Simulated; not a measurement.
# Zr4As4, HSE06: a self-consistent calculation at fixed positions

Program: an electronic-structure code (development build), plane waves with its own PAW datasets. The cell is strained, with displaced atoms. It was generated, and needn't be a real material.

## Input

Lengths are in Å, energies in eV and positions fractional. Keys for the starting density, mixing and convergence are left out.

```yaml
crystal:
  lattice:
    - [1.903746, 3.258451, 0.02672]
    - [-1.87716, 3.243101, 0.047468]
    - [-0.070181, 0.144881, 13.30404]
  atoms:
    - { symbol: Zr, position: [0.334829, 0.333457, 0.120219] }
    - { symbol: Zr, position: [0.663401, 0.647158, 0.606363] }
    - { symbol: Zr, position: [0.331153, 0.364249, 0.382806] }
    - { symbol: Zr, position: [0.682279, 0.649571, 0.888203] }
    - { symbol: As, position: [0.009624, 0.984512, 0.005157] }
    - { symbol: As, position: [0.01848, 0.015962, 0.505482] }
    - { symbol: As, position: [0.643116, 0.666744, 0.249908] }
    - { symbol: As, position: [0.299528, 0.37869, 0.761661] }
kpoints:
  mp_grid: { grid: [3, 3, 1], shift: [0, 0, 0] }
magnetization:
  spin_polarized: false
scf:
  occupations: { method: fermi_dirac }
hamiltonian:
  pseudopotentials: { kind: paw }
  xc: hse06
basis:
  ecutwfc: 420
```

## Result

The hybrid ran on the mesh above. Its free energy and density were then corrected to a 6×6×2 mesh, by adding the change that a PBE run showed between the two meshes.

- Free energy: -36183.1182 eV per cell, -4522.8898 eV per atom (its zero depends on the PAW datasets)
- Valence electrons: 108
- k-points at the start of the run: 5
- Spin: not polarised

Electrons near each atom are the smooth valence density's integral over a sphere (radii in Å: Zr 1.40, As 1.40). The spheres may overlap, only waves up to 11 Å⁻¹ are summed, and the values aren't ionic charges.

| Atom | Electrons |
|---|---|
| Zr 1 | 10.03 |
| Zr 2 | 10.06 |
| Zr 3 | 9.98 |
| Zr 4 | 10.03 |
| As 5 | 14.56 |
| As 6 | 14.64 |
| As 7 | 14.33 |
| As 8 | 14.23 |

Long-wave Fourier components of the smooth valence density, as its integral over the cell times exp(-iG·r), in electrons:

| h k l | d, Å | Re | Im |
|---|---|---|---|
| 0 0 1 | 13.301 | 0.68 | -1.06 |
| 0 0 2 | 6.651 | 5.64 | 0.28 |
| 0 0 3 | 4.434 | -3.87 | 2.00 |
| 0 0 4 | 3.325 | 17.6 | -6.38 |
| 1 0 0 | 3.280 | -1.04 | -3.48 |
| 0 1 0 | 3.256 | -6.91 | 1.76 |
| 1 1 0 | 3.250 | 1.73 | -2.15 |
| 1 0 1 | 3.186 | 4.16 | 4.05 |
| 1 0 -1 | 3.183 | -3.48 | -3.82 |
| 0 1 1 | 3.178 | 3.51 | -1.08 |
| 1 1 1 | 3.174 | -5.59 | 2.76 |
| 0 1 -1 | 3.148 | -2.84 | 3.11 |
| 1 1 -1 | 3.141 | 3.03 | 3.92 |
| 0 1 2 | 2.949 | 30.2 | -3.99 |

This state isn't known to be the ground state.
